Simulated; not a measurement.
# O2NaTl, PBE: a self-consistent calculation at fixed positions

Program: an electronic-structure code (development build), plane waves with its own PAW datasets. The cell is a slab in vacuum. It was generated, and needn't be a real material.

## Input

Lengths are in Å, energies in eV and positions fractional. Keys for the starting density, mixing and convergence are left out.

```yaml
crystal:
  lattice:
    - [6.125987, 0.0, 0.0]
    - [-0.927437, 3.314713, 0.0]
    - [0.0, 0.0, 14.884929]
  atoms:
    - { symbol: O, position: [0.684632, 0.572057, 0.177721] }
    - { symbol: O, position: [0.235302, 0.951844, 0.066049] }
    - { symbol: Na, position: [0.528344, 0.600879, 0.023657] }
    - { symbol: Tl, position: [0.87622, 0.158504, 0.123913] }
kpoints:
  mp_grid: { grid: [3, 5, 1], shift: [0.0, 0.0, 0.0] }
magnetization:
  spin_polarized: false
scf:
  occupations: { method: fermi_dirac }
  lower_state_search: "off"
hamiltonian:
  pseudopotentials: { kind: paw }
  xc: pbe
basis:
  ecutwfc: 420
```

## Result

- Free energy: -14060.7861 eV per cell, -3515.1965 eV per atom (its zero depends on the PAW datasets)
- Energy extrapolated to zero smearing: -14060.7505 eV per cell
- Valence electrons: 34
- k-points at the start of the run: 8
- Spin: not polarised

Electrons near each atom are the smooth valence density's integral over a sphere (radii in Å: O 0.95, Na 1.40, Tl 1.40). The spheres may overlap, only waves up to 11 Å⁻¹ are summed, and the values aren't ionic charges.

| Atom | Electrons |
|---|---|
| O 1 | 5.44 |
| O 2 | 5.32 |
| Na 3 | 8.24 |
| Tl 4 | 11.18 |

Long-wave Fourier components of the smooth valence density, as its integral over the cell times exp(-iG·r), in electrons:

| h k l | d, Å | Re | Im |
|---|---|---|---|
| 0 0 1 | 14.885 | 25.7 | -18.0 |
| 0 0 2 | 7.442 | 8.47 | -22.9 |
| 1 0 0 | 5.899 | -2.02 | 8.17 |
| 1 0 1 | 5.484 | 4.82 | 1.39 |
| 1 0 -1 | 5.484 | -10.5 | 5.51 |
| 0 0 3 | 4.962 | -3.42 | -14.7 |
| 1 0 2 | 4.623 | 1.79 | -8.62 |
| 1 0 -2 | 4.623 | -12.2 | -2.27 |
| 1 0 3 | 3.797 | -9.17 | -11.3 |
| 1 0 -3 | 3.797 | -7.50 | -7.01 |
| 0 0 4 | 3.721 | -4.06 | -4.58 |
| 0 1 0 | 3.315 | -1.21 | 1.30 |
| 1 -1 0 | 3.293 | 7.30 | 2.56 |
| 0 1 1 | 3.236 | -1.64 | 1.80 |

This state isn't known to be the ground state.
